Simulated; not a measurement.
# V2Ta4, r2SCAN +U with spin-orbit coupling: a self-consistent calculation at fixed positions

Program: an electronic-structure code (development build), plane waves with its own PAW datasets. The cell is a known structure type with other elements put in, at an estimated volume. It was generated, and needn't be a real material.

## Input

Lengths are in Å, energies in eV and positions fractional. Keys for the starting density, mixing and convergence are left out.

```yaml
crystal:
  lattice:
    - [0.0, 0.0, 5.047579]
    - [3.106359, -3.106359, 2.52379]
    - [3.106359, 3.106359, -2.52379]
  atoms:
    - { symbol: V, position: [0.25, 0.0, 0.0], spin: 2, spin_axis: [-0.09004, 0.89451, -0.43789] }
    - { symbol: V, position: [0.75, 0.0, 0.0], spin: 2, spin_axis: [-0.09004, 0.89451, -0.43789] }
    - { symbol: Ta, position: [0.6602, 0.5, 0.8204] }
    - { symbol: Ta, position: [0.1602, 0.1796, 0.5] }
    - { symbol: Ta, position: [0.3398, 0.5, 0.1796] }
    - { symbol: Ta, position: [0.8398, 0.8204, 0.5] }
kpoints:
  mp_grid: { grid: [5, 4, 4], shift: [0.0, 0.0, 0.0] }
magnetization:
  noncollinear: true
  spin_orbit: true
scf:
  occupations: { method: fermi_dirac }
hamiltonian:
  pseudopotentials: { kind: paw_fr }
  xc: r2scan
  hubbard:
    projectors: all-electron-ortho-atomic
    sites: [{ species: V, l: d, u_eff: 3.92 }]
basis:
  ecutwfc: 500
```

## Result

- Free energy: -45504.3265 eV per cell, -7584.0544 eV per atom (its zero depends on the PAW datasets)
- Energy extrapolated to zero smearing: -45504.2237 eV per cell
- Valence electrons: 78
- k-points at the start of the run: 80 (the crystal's symmetry wasn't imposed)
- Spin: spinor wavefunctions
- Total spin moment of the cell: about (0.0, 0.0, 0.0) μB

Electrons near each atom are the smooth valence density's integral over a sphere (radii in Å: V 1.40, Ta 1.40). The spheres may overlap, only waves up to 11 Å⁻¹ are summed, and the values aren't ionic charges. The spin moments are the program's own, under a smooth weight round each atom that overlaps its neighbours', so an atom can show some of a neighbour's spin and they needn't add up to the total.

| Atom | Electrons | Spin moment (x, y, z), μB |
|---|---|---|
| V 1 | 12.89 | -0.18, 1.76, -0.86 |
| V 2 | 12.89 | 0.18, -1.75, 0.86 |
| Ta 3 | 11.34 | 0.00, 0.00, 0.01 |
| Ta 4 | 11.34 | 0.00, 0.00, 0.00 |
| Ta 5 | 11.34 | 0.00, 0.00, -0.01 |
| Ta 6 | 11.34 | 0.00, 0.00, 0.00 |

Eigenvalues of the Hubbard occupation matrices (spin and orbital together):

- V 1 3d: 0.11 0.12 0.14 0.16 0.20 0.33 0.69 0.70 0.72 0.74
- V 2 3d: 0.11 0.12 0.14 0.16 0.20 0.33 0.69 0.70 0.72 0.74

Long-wave Fourier components of the smooth valence density, as its integral over the cell times exp(-iG·r), in electrons:

| h k l | d, Å | Re | Im |
|---|---|---|---|
| 0 0 1 | 4.393 | 10.2 | 0.00 |
| 0 1 0 | 4.393 | 10.2 | 0.00 |
| 0 1 1 | 3.106 | 5.41 | 0.00 |
| 0 1 -1 | 3.106 | 5.41 | 0.00 |
| 2 1 -1 | 2.524 | 6.22 | 0.00 |
| 1 1 -2 | 2.434 | -14.9 | 0.00 |
| 1 2 -1 | 2.434 | 14.9 | 0.00 |
| 1 0 -2 | 2.434 | 14.9 | 0.00 |
| 1 2 0 | 2.434 | -14.9 | 0.00 |
| 1 1 1 | 2.434 | 14.9 | 0.00 |
| 1 -1 -1 | 2.434 | -14.9 | 0.00 |
| 1 0 1 | 2.434 | -14.9 | 0.00 |
| 1 -1 0 | 2.434 | 14.9 | 0.00 |
| 0 0 2 | 2.196 | 15.7 | 0.00 |

This state isn't known to be the ground state.
